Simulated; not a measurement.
# Si3La2Pt4, PBE: a self-consistent calculation at fixed positions

Program: an electronic-structure code (development build), plane waves with its own PAW datasets. The cell is a crystal's, with a point defect. It was generated, and needn't be a real material.

## Input

Lengths are in Å, energies in eV and positions fractional. Keys for the starting density, mixing and convergence are left out.

```yaml
crystal:
  lattice:
    - [-2.069047, 2.147049, 5.134019]
    - [4.149694, -0.038008, 0.02044]
    - [1.993032, 6.304663, -5.109102]
  atoms:
    - { symbol: Si, position: [0.088297, 0.391506, 0.32415] }
    - { symbol: Si, position: [0.540296, 0.39743, 0.820654] }
    - { symbol: Si, position: [0.91833, 0.610675, 0.685312] }
    - { symbol: La, position: [0.993882, 0.009874, 0.016866] }
    - { symbol: La, position: [0.48678, 0.987874, 0.503897] }
    - { symbol: Pt, position: [0.129443, 0.262974, 0.646026] }
    - { symbol: Pt, position: [0.639795, 0.22056, 0.121531] }
    - { symbol: Pt, position: [0.395217, 0.756667, 0.885049] }
    - { symbol: Pt, position: [0.876431, 0.761889, 0.362948] }
kpoints:
  mp_grid: { grid: [4, 5, 3], shift: [0.5, 0.5, 0.5] }
magnetization:
  spin_polarized: false
scf:
  occupations: { method: fermi_dirac }
  lower_state_search: "off"
hamiltonian:
  pseudopotentials: { kind: paw }
  xc: pbe
basis:
  ecutwfc: 420
```

## Result

- Free energy: -64507.2782 eV per cell, -7167.4754 eV per atom (its zero depends on the PAW datasets)
- Energy extrapolated to zero smearing: -64507.1755 eV per cell
- Valence electrons: 106
- k-points at the start of the run: 30
- Spin: not polarised

Electrons near each atom are the smooth valence density's integral over a sphere (radii in Å: Si 1.40, La 1.40, Pt 1.40). The spheres may overlap, only waves up to 11 Å⁻¹ are summed, and the values aren't ionic charges.

| Atom | Electrons |
|---|---|
| Si 1 | 3.60 |
| Si 2 | 4.17 |
| Si 3 | 3.58 |
| La 4 | 8.23 |
| La 5 | 8.22 |
| Pt 6 | 17.24 |
| Pt 7 | 17.04 |
| Pt 8 | 17.19 |
| Pt 9 | 17.07 |

Long-wave Fourier components of the smooth valence density, as its integral over the cell times exp(-iG·r), in electrons:

| h k l | d, Å | Re | Im |
|---|---|---|---|
| 0 0 1 | 7.799 | 2.12 | 2.38 |
| 1 0 0 | 5.337 | 1.56 | 2.29 |
| 1 0 -1 | 5.138 | -44.9 | 6.88 |
| 1 0 1 | 3.916 | 8.65 | -1.20 |
| 0 0 2 | 3.900 | 4.60 | 0.26 |
| 0 1 0 | 3.861 | 9.86 | -0.68 |
| 1 -1 -1 | 3.834 | 6.78 | 0.56 |
| 1 0 -2 | 3.688 | -7.12 | 3.32 |
| 1 -1 0 | 3.686 | -1.28 | 3.96 |
| 0 1 1 | 3.647 | 4.24 | -5.56 |
| 0 1 -1 | 3.299 | 0.70 | 2.91 |
| 1 -1 -2 | 3.239 | -5.34 | -2.94 |
| 1 -1 1 | 2.988 | -31.6 | 3.74 |
| 0 1 2 | 2.934 | -31.0 | 0.83 |

This state isn't known to be the ground state.
